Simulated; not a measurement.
# NCBH4, r2SCAN: a self-consistent calculation at fixed positions

Program: an electronic-structure code (development build), plane waves with its own PAW datasets. The system is an isolated atom, molecule or cluster in a periodic box.

## Input

Lengths are in Å, energies in eV and positions fractional. Keys for the starting density, mixing and convergence are left out.

```yaml
crystal:
  lattice:
    - [10.166791, 0.0, 0.0]
    - [0.0, 12.799744, 0.0]
    - [0.0, 0.0, 11.188252]
  atoms:
    - { symbol: "N", position: [0.46980428, 0.594877786, 0.419419212] }
    - { symbol: C, position: [0.485443243, 0.528880754, 0.523897639] }
    - { symbol: B, position: [0.525388018, 0.431186927, 0.516836488] }
    - { symbol: H, position: [0.42643707, 0.66128257, 0.458974904] }
    - { symbol: H, position: [0.550160801, 0.624388684, 0.387504354] }
    - { symbol: H, position: [0.467080296, 0.556844386, 0.612495646] }
    - { symbol: H, position: [0.57356293, 0.33871743, 0.507785474] }
kpoints:
  mp_grid: { grid: [1, 1, 1], shift: [0.0, 0.0, 0.0] }
magnetization:
  spin_polarized: false
scf:
  occupations: { method: fixed }
  lower_state_search: "off"
hamiltonian:
  pseudopotentials: { kind: paw }
  xc: r2scan
basis:
  ecutwfc: 500
```

## Result

- Free energy: -853.9333 eV per cell, -121.9905 eV per atom (its zero depends on the PAW datasets)
- Valence electrons: 16
- k-points at the start of the run: 1
- Spin: not polarised

Electrons near each atom are the smooth valence density's integral over a sphere (radii in Å: N 1.02, C 1.06, B 1.15, H 0.66). The spheres may overlap, only waves up to 11 Å⁻¹ are summed, and the values aren't ionic charges.

| Atom | Electrons |
|---|---|
| N 1 | 5.48 |
| C 2 | 4.71 |
| B 3 | 3.34 |
| H 4 | 0.91 |
| H 5 | 1.06 |
| H 6 | 0.88 |
| H 7 | 0.70 |

Long-wave Fourier components of the smooth valence density, as its integral over the cell times exp(-iG·r), in electrons:

| h k l | d, Å | Re | Im |
|---|---|---|---|
| 0 1 0 | 12.800 | -13.2 | 3.22 |
| 0 0 1 | 11.188 | -14.2 | -1.74 |
| 1 0 0 | 10.167 | -14.8 | -0.81 |
| 0 1 1 | 8.424 | 13.5 | -1.40 |
| 0 1 -1 | 8.424 | 9.97 | -3.67 |
| 1 1 0 | 7.961 | 13.5 | -2.33 |
| 1 -1 0 | 7.961 | 11.0 | 3.83 |
| 1 0 1 | 7.524 | 12.8 | 2.27 |
| 1 0 -1 | 7.524 | 13.5 | -0.98 |
| 1 1 1 | 6.487 | -13.4 | 0.60 |
| 1 1 -1 | 6.487 | -10.7 | 3.07 |
| 1 -1 1 | 6.487 | -7.82 | -3.93 |
| 1 -1 -1 | 6.487 | -11.6 | -2.16 |
| 0 2 0 | 6.400 | 6.76 | -5.12 |

This state isn't known to be the ground state.
